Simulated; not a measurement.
# Pt2Te2F, ωPBEh: a self-consistent calculation at fixed positions

Program: an electronic-structure code (development build), plane waves with its own PAW datasets. The cell is a crystal's, with a point defect. It was generated, and needn't be a real material.

## Input

Lengths are in Å, energies in eV and positions fractional. Keys for the starting density, mixing and convergence are left out.

```yaml
crystal:
  lattice:
    - [4.33732, 0.029632, 0.014197]
    - [-2.142998, 3.609601, 0.1249]
    - [-2.136248, 1.449469, 6.864427]
  atoms:
    - { symbol: Pt, position: [0.374241, 0.659717, 0.133628] }
    - { symbol: Pt, position: [0.636405, 0.375214, 0.907742] }
    - { symbol: Te, position: [0.118433, 0.898501, 0.304333] }
    - { symbol: Te, position: [0.880908, 0.047429, 0.712078] }
    - { symbol: F, position: [0.432422, 0.401474, 0.538982] }
kpoints:
  mp_grid: { grid: [3, 3, 2], shift: [0, 0, 0] }
magnetization:
  spin_polarized: false
scf:
  occupations: { method: gaussian, width: 0.2987 }
hamiltonian:
  pseudopotentials: { kind: paw }
  xc: wpbeh
basis:
  ecutwfc: 420
```

## Result

The hybrid ran on the mesh above. Its free energy and density were then corrected to a 5×5×3 mesh, by adding the change that a PBE run showed between the two meshes.

- Free energy: -39796.2982 eV per cell, -7959.2596 eV per atom (its zero depends on the PAW datasets)
- Valence electrons: 75
- k-points at the start of the run: 10
- Spin: not polarised

Electrons near each atom are the smooth valence density's integral over a sphere (radii in Å: Pt 1.40, Te 1.40, F 0.96). The spheres may overlap, only waves up to 11 Å⁻¹ are summed, and the values aren't ionic charges.

| Atom | Electrons |
|---|---|
| Pt 1 | 16.91 |
| Pt 2 | 16.89 |
| Te 3 | 13.93 |
| Te 4 | 13.89 |
| F 5 | 6.69 |

Long-wave Fourier components of the smooth valence density, as its integral over the cell times exp(-iG·r), in electrons:

| h k l | d, Å | Re | Im |
|---|---|---|---|
| 0 0 1 | 6.814 | 9.81 | -1.15 |
| 1 0 0 | 3.709 | -6.87 | -1.85 |
| 1 -1 -1 | 3.659 | -7.64 | -6.23 |
| 0 1 0 | 3.517 | -1.80 | 1.47 |
| 0 1 1 | 3.491 | 9.97 | 2.34 |
| 1 0 -1 | 3.466 | 12.9 | 4.03 |
| 1 -1 0 | 3.441 | 9.34 | -2.61 |
| 0 0 2 | 3.407 | -8.44 | -1.85 |
| 1 0 1 | 3.083 | -32.6 | 5.39 |
| 1 -1 -2 | 3.043 | -30.5 | -4.74 |
| 0 1 -1 | 2.854 | -28.7 | 1.06 |
| 0 1 2 | 2.814 | -9.88 | -6.86 |
| 1 0 -2 | 2.703 | -7.88 | -3.13 |
| 1 -1 1 | 2.699 | -10.7 | 5.33 |

This state isn't known to be the ground state.
